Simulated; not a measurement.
# Li3LaBi2, PBE: a self-consistent calculation at fixed positions

Program: an electronic-structure code (development build), plane waves with its own PAW datasets. The cell is strained, with displaced atoms. It was generated, and needn't be a real material.

## Input

Lengths are in Å, energies in eV and positions fractional. Keys for the starting density, mixing and convergence are left out.

```yaml
crystal:
  lattice:
    - [4.662249, -0.111063, 0.025447]
    - [-2.427308, 4.05235, 0.015407]
    - [0.040832, 0.052119, 7.707909]
  atoms:
    - { symbol: Li, position: [0.272196, 0.596299, 0.645751] }
    - { symbol: Li, position: [0.582181, 0.265174, 0.348373] }
    - { symbol: Li, position: [0.979175, 0.935767, 0.456617] }
    - { symbol: La, position: [0.075408, 0.05807, 0.962658] }
    - { symbol: Bi, position: [0.374986, 0.684449, 0.235195] }
    - { symbol: Bi, position: [0.639698, 0.325439, 0.739487] }
kpoints:
  mp_grid: { grid: [5, 5, 3], shift: [0.0, 0.0, 0.0] }
magnetization:
  spin_polarized: false
scf:
  occupations: { method: fermi_dirac, width: 0.1048 }
  lower_state_search: "off"
hamiltonian:
  pseudopotentials: { kind: paw }
  xc: pbe
basis:
  ecutwfc: 420
```

## Result

- Free energy: -31660.6155 eV per cell, -5276.7693 eV per atom (its zero depends on the PAW datasets)
- Energy extrapolated to zero smearing: -31660.6059 eV per cell
- Valence electrons: 50
- k-points at the start of the run: 38
- Spin: not polarised

Electrons near each atom are the smooth valence density's integral over a sphere (radii in Å: Li 1.40, La 1.40, Bi 1.40). The spheres may overlap, only waves up to 11 Å⁻¹ are summed, and the values aren't ionic charges.

| Atom | Electrons |
|---|---|
| Li 1 | 2.79 |
| Li 2 | 2.80 |
| Li 3 | 2.53 |
| La 4 | 8.26 |
| Bi 5 | 13.02 |
| Bi 6 | 13.14 |

Long-wave Fourier components of the smooth valence density, as its integral over the cell times exp(-iG·r), in electrons:

| h k l | d, Å | Re | Im |
|---|---|---|---|
| 0 0 1 | 7.707 | 3.50 | 1.35 |
| 1 -1 0 | 4.110 | -1.71 | -1.17 |
| 0 1 0 | 3.993 | -3.34 | -1.93 |
| 1 0 0 | 3.942 | -8.61 | -2.84 |
| 0 0 2 | 3.853 | -14.2 | 0.45 |
| 1 -1 1 | 3.631 | 18.9 | 1.70 |
| 1 -1 -1 | 3.623 | -10.4 | 0.95 |
| 0 1 1 | 3.566 | 19.0 | -1.87 |
| 1 0 1 | 3.533 | -7.23 | -0.64 |
| 0 1 -1 | 3.525 | -10.9 | 0.35 |
| 1 0 -1 | 3.486 | 13.9 | -5.22 |
| 1 -1 2 | 2.815 | 14.4 | 2.87 |
| 1 -1 -2 | 2.808 | 6.55 | -4.07 |
| 0 1 2 | 2.793 | 14.1 | 4.35 |

This state isn't known to be the ground state.
